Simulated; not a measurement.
# F6CdPd, r2SCAN +U: a self-consistent calculation at fixed positions

Program: an electronic-structure code (development build), plane waves with its own PAW datasets. The cell is a slab in vacuum. It was generated, and needn't be a real material.

## Input

Lengths are in Å, energies in eV and positions fractional. Keys for the starting density, mixing and convergence are left out.

```yaml
crystal:
  lattice:
    - [5.068073, 0.0, 0.0]
    - [0.001924, -5.603422, 0.0]
    - [0.0, 0.0, 19.59659801]
  atoms:
    - { symbol: F, position: [0.460785, 0.396627, 0.56357949] }
    - { symbol: F, position: [0.525448, 0.709812, 0.43374876] }
    - { symbol: F, position: [0.0109, 0.536055, 0.49834151] }
    - { symbol: F, position: [0.318268, 0.915439, 0.56625125] }
    - { symbol: F, position: [0.837032, 0.026686, 0.50692697] }
    - { symbol: F, position: [0.324614, 0.18269, 0.44648914] }
    - { symbol: Cd, position: [0.671287, 0.389469, 0.47731972] }
    - { symbol: Pd, position: [0.12527, 0.86726, 0.46006666] }
kpoints:
  mp_grid: { grid: [4, 3, 1], shift: [0.5, 0.5, 0.0] }
magnetization:
  spin_polarized: true
scf:
  occupations: { method: gaussian, width: 0.2279 }
hamiltonian:
  pseudopotentials: { kind: paw }
  xc: r2scan
  hubbard:
    projectors: all-electron-ortho-atomic
    sites: [{ species: Pd, l: d, u_eff: 3.51 }]
efield:
  axis: 3
  dipole_correction: true
  amplitude: 0.109
basis:
  ecutwfc: 500
```

## Result

- Free energy: -20102.6112 eV per cell, -2512.8264 eV per atom (its zero depends on the PAW datasets)
- Energy extrapolated to zero smearing: -20102.5947 eV per cell
- Valence electrons: 80
- k-points at the start of the run: 6
- Spin: collinear
- Total spin moment of the cell: about 2.0 μB

Electrons near each atom are the smooth valence density's integral over a sphere (radii in Å: F 0.96, Cd 1.40, Pd 1.40). The spheres may overlap, only waves up to 11 Å⁻¹ are summed, and the values aren't ionic charges. The spin moments are the program's own, from other spheres that don't overlap.

| Atom | Electrons | Spin moment, μB |
|---|---|---|
| F 1 | 6.52 | 0.50 |
| F 2 | 6.67 | -0.02 |
| F 3 | 6.72 | 0.00 |
| F 4 | 6.40 | 0.73 |
| F 5 | 6.66 | 0.00 |
| F 6 | 6.68 | -0.01 |
| Cd 7 | 18.94 | 0.01 |
| Pd 8 | 16.92 | 0.58 |

Eigenvalues of the Hubbard occupation matrices (spin up; spin down):

- Pd 8 4d: 0.51 0.98 0.99 0.99 0.99; 0.38 0.41 0.98 0.99 0.99

Long-wave Fourier components of the smooth valence density, as its integral over the cell times exp(-iG·r), in electrons:

| h k l | d, Å | Re | Im |
|---|---|---|---|
| 0 0 1 | 19.597 | -76.4 | -6.45 |
| 0 0 2 | 9.798 | 66.2 | 12.3 |
| 0 0 3 | 6.532 | -51.5 | -17.2 |
| 0 1 0 | 5.603 | -1.46 | 0.39 |
| 0 1 1 | 5.388 | 3.84 | -0.23 |
| 0 1 -1 | 5.388 | -0.38 | 0.33 |
| 1 0 0 | 5.068 | -6.06 | -2.83 |
| 1 0 1 | 4.907 | 5.53 | 0.56 |
| 1 0 -1 | 4.907 | 4.14 | 2.98 |
| 0 0 4 | 4.899 | 34.8 | 20.7 |
| 0 1 2 | 4.864 | -6.18 | -0.75 |
| 0 1 -2 | 4.864 | 1.25 | -1.74 |
| 1 0 2 | 4.502 | -2.63 | 3.40 |
| 1 0 -2 | 4.502 | -0.29 | -1.05 |

This state isn't known to be the ground state.
